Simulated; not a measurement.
# Sr2S2, PBE: a self-consistent calculation at fixed positions

Program: an electronic-structure code (development build), plane waves with its own PAW datasets. The cell is strained, with displaced atoms. It was generated, and needn't be a real material.

## Input

Lengths are in Å, energies in eV and positions fractional. Keys for the starting density, mixing and convergence are left out.

```yaml
crystal:
  lattice:
    - [-2.993951, 0.005305, 3.03019]
    - [3.045404, -0.012091, 3.081644]
    - [-0.017396, 6.151673, -0.006785]
  atoms:
    - { symbol: Sr, position: [0.012279, 0.970584, 0.987046] }
    - { symbol: Sr, position: [0.501111, 0.479655, 0.48883] }
    - { symbol: S, position: [0.9906, 0.001502, 0.501418] }
    - { symbol: S, position: [0.501444, 0.534542, 0.986398] }
kpoints:
  mp_grid: { grid: [4, 4, 3], shift: [0.5, 0.5, 0.0] }
magnetization:
  spin_polarized: false
scf:
  occupations: { method: fermi_dirac }
  lower_state_search: "off"
hamiltonian:
  pseudopotentials: { kind: paw }
  xc: pbe
basis:
  ecutwfc: 420
```

## Result

- Free energy: -8901.0751 eV per cell, -2225.2688 eV per atom (its zero depends on the PAW datasets)
- Energy extrapolated to zero smearing: -8901.0751 eV per cell
- Valence electrons: 32
- k-points at the start of the run: 24
- Spin: not polarised

Electrons near each atom are the smooth valence density's integral over a sphere (radii in Å: Sr 1.40, S 1.32). The spheres may overlap, only waves up to 11 Å⁻¹ are summed, and the values aren't ionic charges.

| Atom | Electrons |
|---|---|
| Sr 1 | 8.04 |
| Sr 2 | 8.02 |
| S 3 | 5.35 |
| S 4 | 5.36 |

Long-wave Fourier components of the smooth valence density, as the integral over the cell of the density times exp(-iG·r), in electrons:

| h k l | d, Å | Re | Im |
|---|---|---|---|
| 0 0 1 | 6.152 | -0.02 | 0.58 |
| 0 1 0 | 4.332 | 0.05 | 1.26 |
| 1 0 0 | 4.260 | -0.03 | -0.16 |
| 0 1 -1 | 3.551 | 4.20 | 1.95 |
| 0 1 1 | 3.533 | 3.81 | 3.08 |
| 1 0 1 | 3.506 | 4.07 | -0.07 |
| 1 0 -1 | 3.498 | 4.01 | -1.20 |
| 0 0 2 | 3.076 | 15.1 | 1.87 |
| 1 1 0 | 3.056 | 15.0 | 0.57 |
| 1 -1 0 | 3.019 | 14.6 | -1.04 |
| 1 1 -1 | 2.739 | -0.10 | -0.92 |
| 1 1 1 | 2.734 | -0.01 | -0.43 |
| 1 -1 1 | 2.717 | -0.15 | 0.04 |
| 1 -1 -1 | 2.704 | -0.16 | -0.42 |

This state isn't known to be the ground state.
